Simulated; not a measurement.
# Sb4Ni4Tb4, PBE: a self-consistent calculation at fixed positions

Program: an electronic-structure code (development build), plane waves with its own PAW datasets. The cell is strained, with displaced atoms. It was generated, and needn't be a real material.

## Input

Lengths are in Å, energies in eV and positions fractional. Keys for the starting density, mixing and convergence are left out.

```yaml
crystal:
  lattice:
    - [-6.330145, -0.020082, -0.150872]
    - [0.150872, 0.199912, 6.400453]
    - [3.26059, 6.616267, 3.475575]
  atoms:
    - { symbol: Sb, position: [0.003967, 0.011306, 0.997273] }
    - { symbol: Sb, position: [0.500169, 0.505531, 0.000964] }
    - { symbol: Sb, position: [0.753128, 0.755098, 0.494942] }
    - { symbol: Sb, position: [0.251459, 0.249906, 0.498858] }
    - { symbol: Ni, position: [0.874352, 0.12008, 0.25168] }
    - { symbol: Ni, position: [0.380869, 0.625442, 0.250571] }
    - { symbol: Ni, position: [0.624533, 0.876989, 0.743573] }
    - { symbol: Ni, position: [0.133344, 0.376577, 0.754188] }
    - { symbol: Tb, position: [0.748794, 0.249334, 0.492972] }
    - { symbol: Tb, position: [0.245734, 0.745198, 0.49429] }
    - { symbol: Tb, position: [0.002369, 0.504301, 3.2e-05] }
    - { symbol: Tb, position: [0.501803, 0.010815, 0.995753] }
kpoints:
  mp_grid: { grid: [3, 3, 3], shift: [0.5, 0.0, 0.0] }
magnetization:
  spin_polarized: false
scf:
  occupations: { method: fermi_dirac }
  lower_state_search: "off"
hamiltonian:
  pseudopotentials: { kind: paw }
  xc: pbe
basis:
  ecutwfc: 420
```

## Result

- Free energy: -89060.6022 eV per cell, -7421.7168 eV per atom (its zero depends on the PAW datasets)
- Energy extrapolated to zero smearing: -89058.9146 eV per cell
- Valence electrons: 208
- k-points at the start of the run: 14
- Spin: not polarised

Electrons near each atom are the smooth valence density's integral over a sphere (radii in Å: Sb 1.40, Ni 1.38, Tb 1.40). The spheres may overlap, only waves up to 11 Å⁻¹ are summed, and the values aren't ionic charges.

| Atom | Electrons |
|---|---|
| Sb 1 | 13.22 |
| Sb 2 | 13.22 |
| Sb 3 | 13.23 |
| Sb 4 | 13.22 |
| Ni 5 | 17.71 |
| Ni 6 | 17.68 |
| Ni 7 | 17.65 |
| Ni 8 | 17.70 |
| Tb 9 | 16.96 |
| Tb 10 | 16.97 |
| Tb 11 | 16.94 |
| Tb 12 | 16.97 |

Long-wave Fourier components of the smooth valence density, as its integral over the cell times exp(-iG·r), in electrons:

| h k l | d, Å | Re | Im |
|---|---|---|---|
| 0 0 1 | 6.497 | -0.45 | -1.28 |
| 0 1 1 | 5.877 | -0.27 | -1.45 |
| 1 0 -1 | 5.696 | -1.33 | -0.89 |
| 1 0 0 | 5.678 | -0.70 | -0.50 |
| 0 1 0 | 5.596 | 0.36 | -0.76 |
| 1 -1 -1 | 4.604 | -0.02 | -0.51 |
| 1 1 0 | 4.391 | 0.00 | 3.03 |
| 1 -1 -2 | 3.843 | -13.5 | -58.6 |
| 1 1 1 | 3.707 | -13.2 | -61.8 |
| 0 1 2 | 3.692 | 0.89 | -1.33 |
| 1 -1 0 | 3.675 | -10.7 | 59.4 |
| 1 0 -2 | 3.580 | 0.81 | -1.47 |
| 1 1 -1 | 3.573 | -10.8 | 58.4 |
| 1 0 1 | 3.567 | 1.62 | -1.36 |

This state isn't known to be the ground state.
